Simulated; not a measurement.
# Na2C4Ag2N4, a composed functional: a self-consistent calculation at fixed positions

Program: an electronic-structure code (development build), plane waves with its own PAW datasets. The cell matches entry 2020359 of the Crystallography Open Database, at 0.999 times its volume per atom.

## Input

Lengths are in Å, energies in eV and positions fractional. Keys for the starting density, mixing and convergence are left out.

```yaml
crystal:
  lattice:
    - [0.0, 3.709281, 0.0]
    - [3.285363, -1.85464, 0.0]
    - [0.62037, 0.0, -17.331539]
  atoms:
    - { symbol: Na, position: [0.9611, 0.0, 0.25] }
    - { symbol: Na, position: [0.0389, 0.0, 0.75] }
    - { symbol: C, position: [0.8008, 0.3862, 0.8911] }
    - { symbol: C, position: [0.4146, 0.6138, 0.6089] }
    - { symbol: C, position: [0.1992, 0.6138, 0.1089] }
    - { symbol: C, position: [0.5854, 0.3862, 0.3911] }
    - { symbol: Ag, position: [0.5, 0.5, 0.5] }
    - { symbol: Ag, position: [0.0, 0.5, 0.0] }
    - { symbol: "N", position: [0.693, 0.3216, 0.8282] }
    - { symbol: "N", position: [0.3714, 0.6784, 0.6718] }
    - { symbol: "N", position: [0.307, 0.6784, 0.1718] }
    - { symbol: "N", position: [0.6286, 0.3216, 0.3282] }
kpoints:
  mp_grid: { grid: [6, 6, 1], shift: [0.0, 0.5, 0.0] }
magnetization:
  spin_polarized: false
scf:
  occupations: { method: fermi_dirac, width: 0.0767 }
  lower_state_search: "off"
hamiltonian:
  pseudopotentials: { kind: paw }
  xc: { exchange: { rpbe: 0.83, pbe: 0.17 }, correlation: lyp }
total_charge: -1
basis:
  ecutwfc: 420
```

## Result

- Free energy: -20714.8966 eV per cell, -1726.2414 eV per atom (its zero depends on the PAW datasets)
- Energy extrapolated to zero smearing: -20714.8722 eV per cell
- Valence electrons: 93
- k-points at the start of the run: 12
- Spin: not polarised

Electrons near each atom are the smooth valence density's integral over a sphere (radii in Å: Na 1.40, C 1.06, Ag 1.40, N 1.02). The spheres may overlap, only waves up to 11 Å⁻¹ are summed, and the values aren't ionic charges.

| Atom | Electrons |
|---|---|
| Na 1 | 8.28 |
| Na 2 | 8.28 |
| C 3 | 4.70 |
| C 4 | 4.70 |
| C 5 | 4.70 |
| C 6 | 4.70 |
| Ag 7 | 18.32 |
| Ag 8 | 18.32 |
| N 9 | 5.40 |
| N 10 | 5.40 |
| N 11 | 5.40 |
| N 12 | 5.40 |

Long-wave Fourier components of the smooth valence density, as its integral over the cell times exp(-iG·r), in electrons:

| h k l | d, Å | Re | Im |
|---|---|---|---|
| 0 0 2 | 8.666 | 11.3 | 0.00 |
| 0 0 4 | 4.333 | 28.4 | 0.00 |
| 0 1 0 | 3.283 | -26.9 | 0.00 |
| 1 -1 0 | 3.230 | 3.03 | 0.00 |
| 1 0 0 | 3.230 | 3.03 | 0.00 |
| 1 -1 -1 | 3.185 | -32.5 | 0.00 |
| 1 0 1 | 3.185 | 32.5 | 0.00 |
| 1 -1 1 | 3.165 | -31.1 | 0.00 |
| 1 0 -1 | 3.165 | 31.1 | 0.00 |
| 0 1 2 | 3.107 | -20.8 | 0.00 |
| 1 -1 -2 | 3.044 | -25.5 | 0.00 |
| 1 0 2 | 3.044 | -25.5 | 0.00 |
| 0 1 -2 | 3.034 | -53.1 | 0.00 |
| 1 -1 2 | 3.009 | 6.62 | 0.00 |

This state isn't known to be the ground state.
